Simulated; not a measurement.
# Ti4Sn2, a composed functional: a self-consistent calculation at fixed positions

Program: an electronic-structure code (development build), plane waves with its own PAW datasets. The cell is strained, with displaced atoms. It was generated, and needn't be a real material.

## Input

Lengths are in Å, energies in eV and positions fractional. Keys for the starting density, mixing and convergence are left out.

```yaml
crystal:
  lattice:
    - [4.593697, 0.041513, 0.019993]
    - [-2.260897, 4.044445, -0.011964]
    - [0.024491, -0.002783, 5.663294]
  atoms:
    - { symbol: Ti, position: [0.343208, 0.651596, 0.763222] }
    - { symbol: Ti, position: [0.665128, 0.342991, 0.264146] }
    - { symbol: Sn, position: [0.335539, 0.732329, 0.290269] }
    - { symbol: Sn, position: [0.67813, 0.298989, 0.727722] }
    - { symbol: Ti, position: [0.983591, 0.018252, 0.99145] }
    - { symbol: Ti, position: [0.98997, 0.97544, 0.523296] }
kpoints:
  mp_grid: { grid: [3, 3, 2], shift: [0, 0, 0] }
magnetization:
  spin_polarized: false
scf:
  occupations: { method: cold, width: 0.2835 }
hamiltonian:
  pseudopotentials: { kind: paw }
  xc:
    exchange: pbe
    correlation: pbe
    exx: { coeff: 0.191, omega: 0.248 }
basis:
  ecutwfc: 420
```

## Result

The hybrid ran on the mesh above. Its free energy and density were then corrected to a 5×5×3 mesh, by adding the change that a PBE run showed between the two meshes.

- Free energy: -22052.2839 eV per cell, -3675.3807 eV per atom (its zero depends on the PAW datasets)
- Valence electrons: 76
- k-points at the start of the run: 10
- Spin: not polarised

Electrons near each atom are the smooth valence density's integral over a sphere (radii in Å: Ti 1.40, Sn 1.40). The spheres may overlap, only waves up to 11 Å⁻¹ are summed, and the values aren't ionic charges.

| Atom | Electrons |
|---|---|
| Ti 1 | 11.03 |
| Ti 2 | 11.02 |
| Sn 3 | 12.65 |
| Sn 4 | 12.67 |
| Ti 5 | 10.86 |
| Ti 6 | 11.01 |

Long-wave Fourier components of the smooth valence density, as its integral over the cell times exp(-iG·r), in electrons:

| h k l | d, Å | Re | Im |
|---|---|---|---|
| 0 0 1 | 5.663 | -4.56 | 2.31 |
| 0 1 0 | 4.065 | 3.42 | 0.60 |
| 1 0 0 | 4.030 | -1.28 | 2.18 |
| 1 -1 0 | 3.969 | -4.85 | 0.59 |
| 0 1 -1 | 3.304 | -3.16 | -1.66 |
| 0 1 1 | 3.300 | 4.57 | -2.41 |
| 1 0 1 | 3.295 | -0.46 | 1.76 |
| 1 0 -1 | 3.272 | 3.81 | -1.79 |
| 1 -1 1 | 3.262 | -0.45 | 5.83 |
| 1 -1 -1 | 3.238 | 5.64 | 0.51 |
| 0 0 2 | 2.832 | -14.6 | 2.80 |
| 1 1 0 | 2.352 | 35.0 | -0.63 |
| 1 0 2 | 2.325 | 26.6 | -2.80 |
| 0 1 -2 | 2.325 | 24.0 | 2.51 |

This state isn't known to be the ground state.
